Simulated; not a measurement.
# Cd6S8P2, r2SCAN: a self-consistent calculation at fixed positions

Program: an electronic-structure code (development build), plane waves with its own PAW datasets. The cell is a crystal's, with a point defect. It was generated, and needn't be a real material.

## Input

Lengths are in Å, energies in eV and positions fractional. Keys for the starting density, mixing and convergence are left out.

```yaml
crystal:
  lattice:
    - [7.436074, 0.157898, 0.113365]
    - [0.141606, 7.111977, -0.157025]
    - [0.09645, -0.148965, 6.549809]
  atoms:
    - { symbol: Cd, position: [0.007269, 0.637598, 0.118821] }
    - { symbol: Cd, position: [0.503865, 0.360238, 0.623089] }
    - { symbol: S, position: [0.990858, 0.316354, 0.286082] }
    - { symbol: S, position: [0.507606, 0.693167, 0.79074] }
    - { symbol: S, position: [0.996498, 0.579059, 0.723663] }
    - { symbol: S, position: [0.497654, 0.428583, 0.228214] }
    - { symbol: S, position: [0.715678, 0.844472, 0.187373] }
    - { symbol: S, position: [0.787077, 0.15404, 0.689985] }
    - { symbol: Cd, position: [0.275814, 0.852568, 0.185541] }
    - { symbol: S, position: [0.220592, 0.161308, 0.695402] }
    - { symbol: S, position: [0.720352, 0.204713, 0.075102] }
    - { symbol: Cd, position: [0.774843, 0.797723, 0.573131] }
    - { symbol: Cd, position: [0.28841, 0.20393, 0.073045] }
    - { symbol: Cd, position: [0.219019, 0.792935, 0.548858] }
    - { symbol: P, position: [0.999486, 0.307631, 0.598133] }
    - { symbol: P, position: [0.492317, 0.698919, 0.10281] }
kpoints:
  mp_grid: { grid: [3, 3, 3], shift: [0.0, 0.0, 0.0] }
magnetization:
  spin_polarized: false
scf:
  occupations: { method: fermi_dirac, width: 0.1406 }
  lower_state_search: "off"
hamiltonian:
  pseudopotentials: { kind: paw }
  xc: r2scan
total_charge: 1
basis:
  ecutwfc: 500
```

## Result

- Free energy: -58379.9665 eV per cell, -3648.7479 eV per atom (its zero depends on the PAW datasets)
- Energy extrapolated to zero smearing: -58379.8276 eV per cell
- Valence electrons: 177
- k-points at the start of the run: 14
- Spin: not polarised

Electrons near each atom are the smooth valence density's integral over a sphere (radii in Å: Cd 1.40, S 1.32, P 1.39). The spheres may overlap, only waves up to 11 Å⁻¹ are summed, and the values aren't ionic charges.

| Atom | Electrons |
|---|---|
| Cd 1 | 18.76 |
| Cd 2 | 18.62 |
| S 3 | 5.46 |
| S 4 | 5.52 |
| S 5 | 5.54 |
| S 6 | 5.42 |
| S 7 | 5.43 |
| S 8 | 5.46 |
| Cd 9 | 19.48 |
| S 10 | 5.49 |
| S 11 | 5.10 |
| Cd 12 | 18.68 |
| Cd 13 | 18.77 |
| Cd 14 | 18.79 |
| P 15 | 5.54 |
| P 16 | 6.01 |

Long-wave Fourier components of the smooth valence density, as its integral over the cell times exp(-iG·r), in electrons:

| h k l | d, Å | Re | Im |
|---|---|---|---|
| 1 0 0 | 7.429 | -0.87 | -26.0 |
| 0 1 0 | 7.102 | -2.71 | 23.3 |
| 0 0 1 | 6.543 | -6.78 | -8.89 |
| 1 1 0 | 5.245 | -2.12 | 10.8 |
| 1 -1 0 | 5.029 | -0.76 | -31.9 |
| 1 0 1 | 4.988 | -16.4 | -25.9 |
| 0 1 -1 | 4.925 | -11.3 | -7.72 |
| 1 0 -1 | 4.835 | 23.9 | -6.03 |
| 0 1 1 | 4.706 | 10.9 | -19.9 |
| 1 1 -1 | 4.116 | -12.0 | -13.6 |
| 1 -1 1 | 4.095 | -14.9 | 15.5 |
| 1 1 1 | 4.069 | -32.4 | -1.20 |
| 1 -1 -1 | 3.888 | -1.58 | -23.2 |
| 2 0 0 | 3.714 | -20.3 | 6.77 |

This state isn't known to be the ground state.
